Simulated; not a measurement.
# K2SnCl7, a composed functional: a self-consistent calculation at fixed positions

Program: an electronic-structure code (development build), plane waves with its own PAW datasets. The cell is a crystal's, with a point defect. It was generated, and needn't be a real material.

## Input

Lengths are in Å, energies in eV and positions fractional. Keys for the starting density, mixing and convergence are left out.

```yaml
crystal:
  lattice:
    - [-0.0992, 5.10179, 5.210081]
    - [5.09723, -0.081507, 5.192388]
    - [5.054455, 5.041321, -0.038732]
  atoms:
    - { symbol: K, position: [0.253809, 0.250425, 0.236952] }
    - { symbol: K, position: [0.741238, 0.752994, 0.753557] }
    - { symbol: Sn, position: [0.998339, 0.999103, 0.991027] }
    - { symbol: Cl, position: [0.762709, 0.244472, 0.249408] }
    - { symbol: Cl, position: [0.246076, 0.7611, 0.242939] }
    - { symbol: Cl, position: [0.254952, 0.749244, 0.745125] }
    - { symbol: Cl, position: [0.759011, 0.24726, 0.750601] }
    - { symbol: Cl, position: [0.240512, 0.247681, 0.750651] }
    - { symbol: Cl, position: [0.753585, 0.756813, 0.246859] }
    - { symbol: Cl, position: [0.392188, 0.532596, 0.544104] }
kpoints:
  mp_grid: { grid: [3, 3, 3], shift: [0.0, 0.0, 0.5] }
magnetization:
  spin_polarized: false
scf:
  occupations: { method: fermi_dirac }
  lower_state_search: "off"
hamiltonian:
  pseudopotentials: { kind: paw }
  xc: { exchange: { rpw86: 0.16, b88: 0.84 }, correlation: vwn5 }
basis:
  ecutwfc: 420
```

## Result

- Free energy: -16970.2570 eV per cell, -1697.0257 eV per atom (its zero depends on the PAW datasets)
- Energy extrapolated to zero smearing: -16970.1954 eV per cell
- Valence electrons: 81
- k-points at the start of the run: 14
- Spin: not polarised

Electrons near each atom are the smooth valence density's integral over a sphere (radii in Å: K 1.40, Sn 1.40, Cl 1.28). The spheres may overlap, only waves up to 11 Å⁻¹ are summed, and the values aren't ionic charges.

| Atom | Electrons |
|---|---|
| K 1 | 7.77 |
| K 2 | 7.77 |
| Sn 3 | 12.19 |
| Cl 4 | 6.22 |
| Cl 5 | 6.27 |
| Cl 6 | 6.31 |
| Cl 7 | 6.25 |
| Cl 8 | 6.28 |
| Cl 9 | 6.23 |
| Cl 10 | 6.30 |

Long-wave Fourier components of the smooth valence density, as its integral over the cell times exp(-iG·r), in electrons:

| h k l | d, Å | Re | Im |
|---|---|---|---|
| 1 0 0 | 6.018 | 7.87 | -3.40 |
| 0 1 0 | 5.991 | 7.18 | 1.16 |
| 0 0 1 | 5.922 | 7.12 | 2.16 |
| 1 1 1 | 5.864 | 6.30 | -0.33 |
| 1 1 0 | 5.220 | 13.3 | 1.64 |
| 0 1 1 | 5.124 | 13.2 | -2.62 |
| 1 0 1 | 5.111 | 13.3 | 2.00 |
| 1 0 -1 | 3.677 | 14.5 | 3.12 |
| 1 -1 0 | 3.670 | 14.9 | 4.52 |
| 0 1 -1 | 3.660 | 16.3 | 0.00 |
| 2 1 1 | 3.644 | 14.7 | 4.01 |
| 1 2 1 | 3.637 | 16.3 | 0.56 |
| 1 1 2 | 3.569 | 16.0 | 1.79 |
| 2 1 0 | 3.150 | 7.32 | -3.17 |

This state isn't known to be the ground state.
